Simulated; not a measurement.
# K2CoO6W, r2SCAN: a self-consistent calculation at fixed positions

Program: an electronic-structure code (development build), plane waves with its own PAW datasets. The cell is a slab in vacuum. It was generated, and needn't be a real material.

## Input

Lengths are in Å, energies in eV and positions fractional. Keys for the starting density, mixing and convergence are left out.

```yaml
crystal:
  lattice:
    - [10.14481, 0.0, 0.0]
    - [1.695795, 5.65222, 0.0]
    - [0.0, 0.0, 15.200089]
  atoms:
    - { symbol: K, position: [0.52035, 0.948245, 0.105888] }
    - { symbol: K, position: [0.813407, 0.296289, 0.025144] }
    - { symbol: Co, position: [0.171288, 0.115559, 0.063429], spin: 3.0 }
    - { symbol: O, position: [0.310039, 0.29791, 0.020195] }
    - { symbol: O, position: [0.810323, 0.789203, 0.031869] }
    - { symbol: O, position: [0.021042, 0.945019, 0.10186] }
    - { symbol: O, position: [0.529806, 0.415223, 0.087766] }
    - { symbol: O, position: [0.299449, 0.76753, 0.011829] }
    - { symbol: O, position: [0.030222, 0.46209, 0.111475] }
    - { symbol: W, position: [0.907176, 0.780602, 0.13792], spin: -1.0 }
kpoints:
  mp_grid: { grid: [2, 3, 1], shift: [0.0, 0.0, 0.0] }
magnetization:
  spin_polarized: true
scf:
  occupations: { method: fermi_dirac, width: 0.0258 }
hamiltonian:
  pseudopotentials: { kind: paw }
  xc: r2scan
basis:
  ecutwfc: 500
```

## Result

- Free energy: -22012.6700 eV per cell, -2201.2670 eV per atom (its zero depends on the PAW datasets)
- Energy extrapolated to zero smearing: -22012.6630 eV per cell
- Valence electrons: 85
- k-points at the start of the run: 4
- Spin: collinear
- Total spin moment of the cell: about 5.0 μB

Electrons near each atom are the smooth valence density's integral over a sphere (radii in Å: K 1.40, Co 1.39, O 0.95, W 1.40). The spheres may overlap, only waves up to 11 Å⁻¹ are summed, and the values aren't ionic charges. The spin moments are the program's own, from other spheres that don't overlap.

| Atom | Electrons | Spin moment, μB |
|---|---|---|
| K 1 | 7.80 | -0.01 |
| K 2 | 7.81 | 0.00 |
| Co 3 | 15.89 | 2.48 |
| O 4 | 5.28 | 1.09 |
| O 5 | 5.59 | 0.02 |
| O 6 | 5.72 | 0.02 |
| O 7 | 5.27 | 1.14 |
| O 8 | 5.24 | 1.19 |
| O 9 | 5.55 | 0.02 |
| W 10 | 12.82 | -0.27 |

Long-wave Fourier components of the smooth valence density, as its integral over the cell times exp(-iG·r), in electrons:

| h k l | d, Å | Re | Im |
|---|---|---|---|
| 0 0 1 | 15.200 | 71.8 | -36.3 |
| 1 0 0 | 9.717 | 17.3 | -5.33 |
| 1 0 1 | 8.187 | 13.7 | -17.4 |
| 1 0 -1 | 8.187 | 11.7 | 3.73 |
| 0 0 2 | 7.600 | 40.8 | -54.7 |
| 1 0 2 | 5.986 | 1.46 | -23.4 |
| 1 0 -2 | 5.986 | 3.98 | 4.91 |
| 0 1 0 | 5.652 | 13.3 | -0.41 |
| 1 1 0 | 5.641 | -7.79 | -2.98 |
| 0 1 1 | 5.298 | 15.0 | -10.4 |
| 0 1 -1 | 5.298 | 7.06 | 3.33 |
| 1 1 1 | 5.288 | -2.15 | 0.87 |
| 1 1 -1 | 5.288 | -7.76 | -12.1 |
| 0 0 3 | 5.067 | 9.66 | -50.8 |

This state isn't known to be the ground state.
